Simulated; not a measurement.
# Au8S, PBE: a self-consistent calculation at fixed positions

Program: an electronic-structure code (development build), plane waves with its own PAW datasets. The cell is a known structure type with other elements put in, at an estimated volume. It was generated, and needn't be a real material.

## Input

Lengths are in Å, energies in eV and positions fractional. Keys for the starting density, mixing and convergence are left out.

```yaml
crystal:
  lattice:
    - [-2.923873, 3.171659, 4.311474]
    - [5.847746, 0.0, 0.0]
    - [2.923873, 3.171659, -4.311474]
  atoms:
    - { symbol: Au, position: [0.625, 0.375, 0.875] }
    - { symbol: Au, position: [0.125, 0.375, 0.375] }
    - { symbol: S, position: [0.0, 0.0, 0.0] }
    - { symbol: Au, position: [0.625, 0.875, 0.375] }
    - { symbol: Au, position: [0.625, 0.375, 0.375] }
    - { symbol: Au, position: [0.625, 0.875, 0.875] }
    - { symbol: Au, position: [0.125, 0.875, 0.375] }
    - { symbol: Au, position: [0.125, 0.875, 0.875] }
    - { symbol: Au, position: [0.125, 0.375, 0.875] }
kpoints:
  mp_grid: { grid: [4, 4, 4], shift: [0.5, 0.0, 0.5] }
magnetization:
  spin_polarized: false
scf:
  occupations: { method: fermi_dirac }
  lower_state_search: "off"
hamiltonian:
  pseudopotentials: { kind: paw }
  xc: pbe
basis:
  ecutwfc: 420
```

## Result

- Free energy: -106084.8563 eV per cell, -11787.2063 eV per atom (its zero depends on the PAW datasets)
- Energy extrapolated to zero smearing: -106084.8200 eV per cell
- Valence electrons: 158
- k-points at the start of the run: 17
- Spin: not polarised

Electrons near each atom are the smooth valence density's integral over a sphere (radii in Å: Au 1.40, S 1.32). The spheres may overlap, only waves up to 11 Å⁻¹ are summed, and the values aren't ionic charges.

| Atom | Electrons |
|---|---|
| Au 1 | 17.72 |
| Au 2 | 17.72 |
| S 3 | 9.77 |
| Au 4 | 17.72 |
| Au 5 | 17.72 |
| Au 6 | 18.35 |
| Au 7 | 18.35 |
| Au 8 | 18.54 |
| Au 9 | 18.54 |

Long-wave Fourier components of the smooth valence density, as its integral over the cell times exp(-iG·r), in electrons:

| h k l | d, Å | Re | Im |
|---|---|---|---|
| 0 0 1 | 5.110 | 4.33 | -0.16 |
| 1 0 0 | 5.110 | 4.33 | 0.16 |
| 0 1 0 | 4.840 | 4.20 | -0.15 |
| 1 -1 -1 | 4.840 | 4.20 | -0.15 |
| 1 0 -1 | 4.311 | 4.01 | 0.01 |
| 0 1 1 | 4.300 | 4.00 | 0.00 |
| 1 -1 0 | 4.300 | 4.00 | 0.00 |
| 1 0 1 | 3.172 | 2.75 | 0.00 |
| 0 1 -1 | 3.044 | 2.59 | -0.01 |
| 1 1 0 | 3.044 | 2.59 | -0.01 |
| 1 -1 -2 | 3.044 | 2.59 | -0.01 |
| 2 -1 -1 | 3.044 | 2.59 | -0.01 |
| 1 -2 -1 | 2.924 | 2.44 | 0.00 |
| 0 1 2 | 2.653 | 2.15 | 0.03 |

This state isn't known to be the ground state.
